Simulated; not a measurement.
# Tb2Nb2Au4, PBE: a self-consistent calculation at fixed positions

Program: an electronic-structure code (development build), plane waves with its own PAW datasets. The cell is a known structure type with other elements put in, at an estimated volume. It was generated, and needn't be a real material.

## Input

Lengths are in Å, energies in eV and positions fractional. Keys for the starting density, mixing and convergence are left out.

```yaml
crystal:
  lattice:
    - [1.81292647, 3.14008022, 0.0]
    - [-1.81292647, 3.14008022, 0.0]
    - [0.0, 0.0, 12.98281045]
  atoms:
    - { symbol: Tb, position: [0.0, 0.0, 0.0], spin: 6.0 }
    - { symbol: Tb, position: [0.0, 0.0, 0.5], spin: 6.0 }
    - { symbol: Nb, position: [0.3333, 0.3334, 0.75], spin: 1.0 }
    - { symbol: Nb, position: [0.6666, 0.6667, 0.25], spin: 1.0 }
    - { symbol: Au, position: [0.3333, 0.3334, 0.1285] }
    - { symbol: Au, position: [0.6666, 0.6667, 0.6285] }
    - { symbol: Au, position: [0.3333, 0.3334, 0.3715] }
    - { symbol: Au, position: [0.6667, 0.6667, 0.8715] }
kpoints:
  mp_grid: { grid: [6, 6, 2], shift: [0.0, 0.0, 0.5] }
magnetization:
  spin_polarized: true
scf:
  occupations: { method: gaussian, width: 0.0483 }
hamiltonian:
  pseudopotentials: { kind: paw }
  xc: pbe
basis:
  ecutwfc: 420
```

## Result

- Free energy: -81585.6821 eV per cell, -10198.2103 eV per atom (its zero depends on the PAW datasets)
- Energy extrapolated to zero smearing: -81585.6707 eV per cell
- Valence electrons: 140
- k-points at the start of the run: 36
- Spin: collinear
- Total spin moment of the cell: about 11.9 μB

Electrons near each atom are the smooth valence density's integral over a sphere (radii in Å: Tb 1.40, Nb 1.40, Au 1.40). The spheres may overlap, only waves up to 11 Å⁻¹ are summed, and the values aren't ionic charges. The spin moments are the program's own, from other spheres that don't overlap.

| Atom | Electrons | Spin moment, μB |
|---|---|---|
| Tb 1 | 17.21 | 5.87 |
| Tb 2 | 17.21 | 5.88 |
| Nb 3 | 11.50 | -0.06 |
| Nb 4 | 11.50 | -0.06 |
| Au 5 | 18.32 | 0.02 |
| Au 6 | 18.32 | 0.02 |
| Au 7 | 18.32 | 0.02 |
| Au 8 | 18.32 | 0.02 |

Long-wave Fourier components of the smooth valence density, as its integral over the cell times exp(-iG·r), in electrons:

| h k l | d, Å | Re | Im |
|---|---|---|---|
| 0 0 2 | 6.491 | 8.23 | 0.00 |
| 0 0 4 | 3.246 | -10.5 | 0.00 |
| 0 1 0 | 3.140 | -7.44 | 0.01 |
| 1 0 0 | 3.140 | -7.45 | -0.01 |
| 1 1 0 | 3.140 | -7.43 | 0.00 |
| 0 1 1 | 3.052 | -17.7 | 0.01 |
| 0 1 -1 | 3.052 | 17.7 | -0.01 |
| 1 0 1 | 3.052 | -17.7 | 0.00 |
| 1 0 -1 | 3.052 | 17.7 | 0.00 |
| 1 1 1 | 3.052 | 17.7 | 0.00 |
| 1 1 -1 | 3.052 | -17.7 | 0.01 |
| 0 1 2 | 2.827 | 29.2 | 0.00 |
| 0 1 -2 | 2.827 | 29.2 | 0.00 |
| 1 0 2 | 2.827 | 29.2 | 0.01 |

This state isn't known to be the ground state. An open f shell has many self-consistent states, and a run often ends in a higher one.
